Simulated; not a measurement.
# Sb2PrMn2, r2SCAN +U: a self-consistent calculation at fixed positions

Program: an electronic-structure code (development build), plane waves with its own PAW datasets. The cell is a known structure type with other elements put in, then strained and with its atoms displaced. It was generated, and needn't be a real material.

## Input

Lengths are in Å, energies in eV and positions fractional. Keys for the starting density, mixing and convergence are left out.

```yaml
crystal:
  lattice:
    - [2.212825, 3.802565, 0.082986]
    - [-2.262977, 3.83152, 0.0464]
    - [0.061659, 0.125895, 7.393323]
  atoms:
    - { symbol: Sb, position: [0.415097, 0.315999, 0.265257] }
    - { symbol: Sb, position: [0.64316, 0.659922, 0.733464] }
    - { symbol: Pr, position: [0.951028, 0.034518, 0.002479] }
    - { symbol: Mn, position: [0.241801, 0.414569, 0.633263] }
    - { symbol: Mn, position: [0.680018, 0.607314, 0.369785] }
kpoints:
  mp_grid: { grid: [5, 5, 3], shift: [0.0, 0.5, 0.0] }
magnetization:
  spin_polarized: false
scf:
  occupations: { method: fermi_dirac }
hamiltonian:
  pseudopotentials: { kind: paw }
  xc: r2scan
  hubbard:
    projectors: all-electron-ortho-atomic
    sites:
      - { species: Mn, l: d, u_eff: 5.88 }
      - { species: Pr, l: f, u_eff: 5.7 }
basis:
  ecutwfc: 500
```

## Result

- Free energy: -27742.7809 eV per cell, -5548.5562 eV per atom (its zero depends on the PAW datasets)
- Energy extrapolated to zero smearing: -27742.7527 eV per cell
- Valence electrons: 73
- k-points at the start of the run: 38
- Spin: not polarised

Electrons near each atom are the smooth valence density's integral over a sphere (radii in Å: Sb 1.40, Pr 1.40, Mn 1.40). The spheres may overlap, only waves up to 11 Å⁻¹ are summed, and the values aren't ionic charges.

| Atom | Electrons |
|---|---|
| Sb 1 | 13.49 |
| Sb 2 | 13.42 |
| Pr 3 | 10.33 |
| Mn 4 | 14.34 |
| Mn 5 | 14.40 |

Eigenvalues of the Hubbard occupation matrices (for one spin):

- Pr 3 4f: 0.00 0.01 0.01 0.01 0.01 0.02 0.99
- Mn 4 3d: 0.04 0.06 0.89 0.95 0.96
- Mn 5 3d: 0.04 0.07 0.89 0.95 0.96

Long-wave Fourier components of the smooth valence density, as its integral over the cell times exp(-iG·r), in electrons:

| h k l | d, Å | Re | Im |
|---|---|---|---|
| 0 0 1 | 7.389 | -10.6 | 0.00 |
| 0 1 0 | 3.883 | -22.3 | -1.08 |
| 1 0 0 | 3.838 | -13.2 | 4.09 |
| 1 1 0 | 3.815 | -6.71 | -0.49 |
| 0 0 2 | 3.695 | -15.5 | -0.36 |
| 1 0 1 | 3.451 | 13.7 | 8.47 |
| 0 1 1 | 3.441 | 11.8 | -4.56 |
| 1 1 1 | 3.438 | 17.2 | -3.08 |
| 0 1 -1 | 3.433 | 27.6 | -0.19 |
| 1 0 -1 | 3.362 | 7.12 | -3.96 |
| 1 1 -1 | 3.344 | 8.60 | 6.63 |
| 1 0 2 | 2.705 | 0.22 | -5.38 |
| 1 1 2 | 2.701 | 23.3 | 3.17 |
| 0 1 2 | 2.680 | 5.10 | 0.58 |

This state isn't known to be the ground state.
